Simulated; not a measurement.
# SnGaPd4Y2, PBE: a self-consistent calculation at fixed positions

Program: an electronic-structure code (development build), plane waves with its own PAW datasets. The cell is a crystal's, with a point defect. It was generated, and needn't be a real material.

## Input

Lengths are in Å, energies in eV and positions fractional. Keys for the starting density, mixing and convergence are left out.

```yaml
crystal:
  lattice:
    - [-3.198129, -0.090745, 3.24472]
    - [3.360473, 0.074222, 3.407065]
    - [0.164967, 6.540734, -0.016523]
  atoms:
    - { symbol: Sn, position: [0.969972, 0.032349, 0.00619] }
    - { symbol: Ga, position: [0.500869, 0.518398, 0.442059] }
    - { symbol: Pd, position: [0.015137, 0.472938, 0.258694] }
    - { symbol: Pd, position: [0.503264, 0.013211, 0.790863] }
    - { symbol: Pd, position: [0.022468, 0.50982, 0.728891] }
    - { symbol: Pd, position: [0.534499, 0.007394, 0.218398] }
    - { symbol: "Y", position: [0.996329, 0.007265, 0.515487] }
    - { symbol: "Y", position: [0.528785, 0.508651, 0.025791] }
kpoints:
  mp_grid: { grid: [4, 4, 3], shift: [0.0, 0.0, 0.5] }
magnetization:
  spin_polarized: false
scf:
  occupations: { method: fermi_dirac, width: 0.0872 }
  lower_state_search: "off"
hamiltonian:
  pseudopotentials: { kind: paw }
  xc: pbe
basis:
  ecutwfc: 420
```

## Result

- Free energy: -45400.6642 eV per cell, -5675.0830 eV per atom (its zero depends on the PAW datasets)
- Energy extrapolated to zero smearing: -45400.6161 eV per cell
- Valence electrons: 121
- k-points at the start of the run: 26
- Spin: not polarised

Electrons near each atom are the smooth valence density's integral over a sphere (radii in Å: Sn 1.40, Ga 1.40, Pd 1.40, Y 1.40). The spheres may overlap, only waves up to 11 Å⁻¹ are summed, and the values aren't ionic charges.

| Atom | Electrons |
|---|---|
| Sn 1 | 12.58 |
| Ga 2 | 12.10 |
| Pd 3 | 17.54 |
| Pd 4 | 17.46 |
| Pd 5 | 17.31 |
| Pd 6 | 17.59 |
| Y 7 | 9.04 |
| Y 8 | 9.23 |

Long-wave Fourier components of the smooth valence density, as its integral over the cell times exp(-iG·r), in electrons:

| h k l | d, Å | Re | Im |
|---|---|---|---|
| 0 0 1 | 6.534 | 5.39 | -5.60 |
| 0 1 0 | 4.783 | -0.07 | -4.45 |
| 1 0 0 | 4.553 | -0.10 | 3.66 |
| 0 1 1 | 3.920 | 12.3 | 1.93 |
| 1 0 -1 | 3.807 | -6.21 | -0.90 |
| 0 1 -1 | 3.802 | 16.7 | -7.46 |
| 1 0 1 | 3.667 | 0.93 | 8.27 |
| 1 1 0 | 3.323 | -19.5 | 3.40 |
| 1 -1 0 | 3.273 | -20.1 | 9.70 |
| 0 0 2 | 3.267 | -19.7 | 2.07 |
| 1 -1 -1 | 2.988 | -9.17 | 5.20 |
| 1 1 -1 | 2.970 | -1.49 | 4.19 |
| 1 1 1 | 2.954 | -5.42 | -3.24 |
| 1 -1 1 | 2.869 | 0.95 | -2.98 |

This state isn't known to be the ground state.
